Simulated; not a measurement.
# I6Tl2Pb2, PBE: a self-consistent calculation at fixed positions

Program: an electronic-structure code (development build), plane waves with its own PAW datasets. The cell is strained, with displaced atoms. It was generated, and needn't be a real material.

## Input

Lengths are in Å, energies in eV and positions fractional. Keys for the starting density, mixing and convergence are left out.

```yaml
crystal:
  lattice:
    - [4.472682, -0.040026, -0.01702]
    - [2.300751, -7.466472, -0.039454]
    - [0.043635, -0.049299, -11.65459]
  atoms:
    - { symbol: I, position: [0.922974, 0.187377, 0.754199] }
    - { symbol: I, position: [0.111545, 0.850579, 0.253396] }
    - { symbol: Tl, position: [0.293917, 0.511677, 0.746746] }
    - { symbol: Tl, position: [0.733097, 0.497028, 0.25441] }
    - { symbol: I, position: [0.708534, 0.7106, 0.959082] }
    - { symbol: I, position: [0.379942, 0.281033, 0.44283] }
    - { symbol: I, position: [0.401186, 0.273105, 0.064048] }
    - { symbol: I, position: [0.621824, 0.6887, 0.552966] }
    - { symbol: Pb, position: [0.041452, 0.981417, 0.996604] }
    - { symbol: Pb, position: [0.977281, 0.019264, 0.498237] }
kpoints:
  mp_grid: { grid: [4, 3, 2], shift: [0.0, 0.5, 0.0] }
magnetization:
  spin_polarized: false
scf:
  occupations: { method: fermi_dirac }
  lower_state_search: "off"
hamiltonian:
  pseudopotentials: { kind: paw }
  xc: pbe
basis:
  ecutwfc: 420
```

## Result

- Free energy: -91784.4512 eV per cell, -9178.4451 eV per atom (its zero depends on the PAW datasets)
- Energy extrapolated to zero smearing: -91784.4512 eV per cell
- Valence electrons: 156
- k-points at the start of the run: 14
- Spin: not polarised

Electrons near each atom are the smooth valence density's integral over a sphere (radii in Å: I 1.40, Tl 1.40, Pb 1.40). The spheres may overlap, only waves up to 11 Å⁻¹ are summed, and the values aren't ionic charges.

| Atom | Electrons |
|---|---|
| I 1 | 15.10 |
| I 2 | 15.11 |
| Tl 3 | 11.16 |
| Tl 4 | 11.14 |
| I 5 | 15.12 |
| I 6 | 15.12 |
| I 7 | 15.09 |
| I 8 | 15.09 |
| Pb 9 | 11.88 |
| Pb 10 | 11.87 |

Long-wave Fourier components of the smooth valence density, as the integral over the cell of the density times exp(-iG·r), in electrons:

| h k l | d, Å | Re | Im |
|---|---|---|---|
| 0 0 1 | 11.654 | -0.39 | -2.51 |
| 0 1 0 | 7.445 | 1.75 | -2.37 |
| 0 1 1 | 6.298 | 8.60 | -0.80 |
| 0 1 -1 | 6.251 | -2.64 | 6.93 |
| 0 0 2 | 5.827 | 17.6 | -0.53 |
| 0 1 2 | 4.607 | 16.9 | 5.28 |
| 0 1 -2 | 4.570 | 15.7 | 0.69 |
| 1 1 0 | 4.304 | 17.4 | -2.74 |
| 1 0 0 | 4.263 | 4.40 | 1.91 |
| 1 1 1 | 4.050 | 1.81 | 3.47 |
| 1 1 -1 | 4.025 | -12.7 | 3.89 |
| 1 0 1 | 4.009 | -3.70 | 4.83 |
| 1 0 -1 | 3.997 | 12.7 | -2.27 |
| 0 0 3 | 3.885 | 1.77 | -3.09 |

This state isn't known to be the ground state.
